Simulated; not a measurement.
# WBa3F6, a composed functional: a self-consistent calculation at fixed positions

Program: an electronic-structure code (development build), plane waves with its own PAW datasets. The cell is a known structure type with other elements put in, then strained and with its atoms displaced. It was generated, and needn't be a real material.

## Input

Lengths are in Å, energies in eV and positions fractional. Keys for the starting density, mixing and convergence are left out.

```yaml
crystal:
  lattice:
    - [0.002147, 4.587929, 4.589156]
    - [4.586518, 0.000381, 4.590922]
    - [4.585483, 4.58866, 0.001416]
  atoms:
    - { symbol: W, position: [0.00061, 0.994693, 0.996243] }
    - { symbol: Ba, position: [0.24869, 0.245974, 0.251127] }
    - { symbol: Ba, position: [0.757768, 0.748416, 0.751639] }
    - { symbol: Ba, position: [0.511506, 0.493918, 0.495147] }
    - { symbol: F, position: [0.799718, 0.197967, 0.204253] }
    - { symbol: F, position: [0.19649, 0.795896, 0.207645] }
    - { symbol: F, position: [0.201142, 0.797832, 0.799799] }
    - { symbol: F, position: [0.794629, 0.201776, 0.801309] }
    - { symbol: F, position: [0.201088, 0.204128, 0.799956] }
    - { symbol: F, position: [0.797746, 0.798942, 0.208622] }
kpoints:
  mp_grid: { grid: [4, 4, 4], shift: [0.0, 0.0, 0.0] }
magnetization:
  spin_polarized: false
scf:
  occupations: { method: fermi_dirac }
  lower_state_search: "off"
hamiltonian:
  pseudopotentials: { kind: paw }
  xc: { exchange: { pbe: 0.66, slater: 0.34 }, correlation: pbe }
basis:
  ecutwfc: 420
```

## Result

- Free energy: -32682.2041 eV per cell, -3268.2204 eV per atom (its zero depends on the PAW datasets)
- Energy extrapolated to zero smearing: -32682.0301 eV per cell
- Valence electrons: 86
- k-points at the start of the run: 36
- Spin: not polarised

Electrons near each atom are the smooth valence density's integral over a sphere (radii in Å: W 1.40, Ba 1.40, F 0.96). The spheres may overlap, only waves up to 11 Å⁻¹ are summed, and the values aren't ionic charges.

| Atom | Electrons |
|---|---|
| W 1 | 14.41 |
| Ba 2 | 7.36 |
| Ba 3 | 7.36 |
| Ba 4 | 7.45 |
| F 5 | 6.77 |
| F 6 | 6.77 |
| F 7 | 6.81 |
| F 8 | 6.79 |
| F 9 | 6.76 |
| F 10 | 6.79 |

Long-wave Fourier components of the smooth valence density, as its integral over the cell times exp(-iG·r), in electrons:

| h k l | d, Å | Re | Im |
|---|---|---|---|
| 1 1 1 | 5.299 | 15.4 | 0.48 |
| 0 1 0 | 5.298 | 15.9 | 0.14 |
| 0 0 1 | 5.296 | 15.5 | -0.21 |
| 1 0 0 | 5.295 | 16.3 | 0.55 |
| 1 1 0 | 4.589 | 19.1 | 0.75 |
| 1 0 1 | 4.588 | 19.1 | -0.20 |
| 0 1 1 | 4.585 | 19.2 | 0.15 |
| 0 1 -1 | 3.245 | 12.0 | 0.11 |
| 1 2 1 | 3.245 | 12.4 | 1.31 |
| 2 1 1 | 3.245 | 12.4 | -0.27 |
| 1 1 2 | 3.244 | 12.2 | 0.21 |
| 1 -1 0 | 3.243 | 12.3 | -0.91 |
| 1 0 -1 | 3.243 | 12.2 | -0.46 |
| 2 2 1 | 2.768 | 2.39 | 1.12 |

This state isn't known to be the ground state.
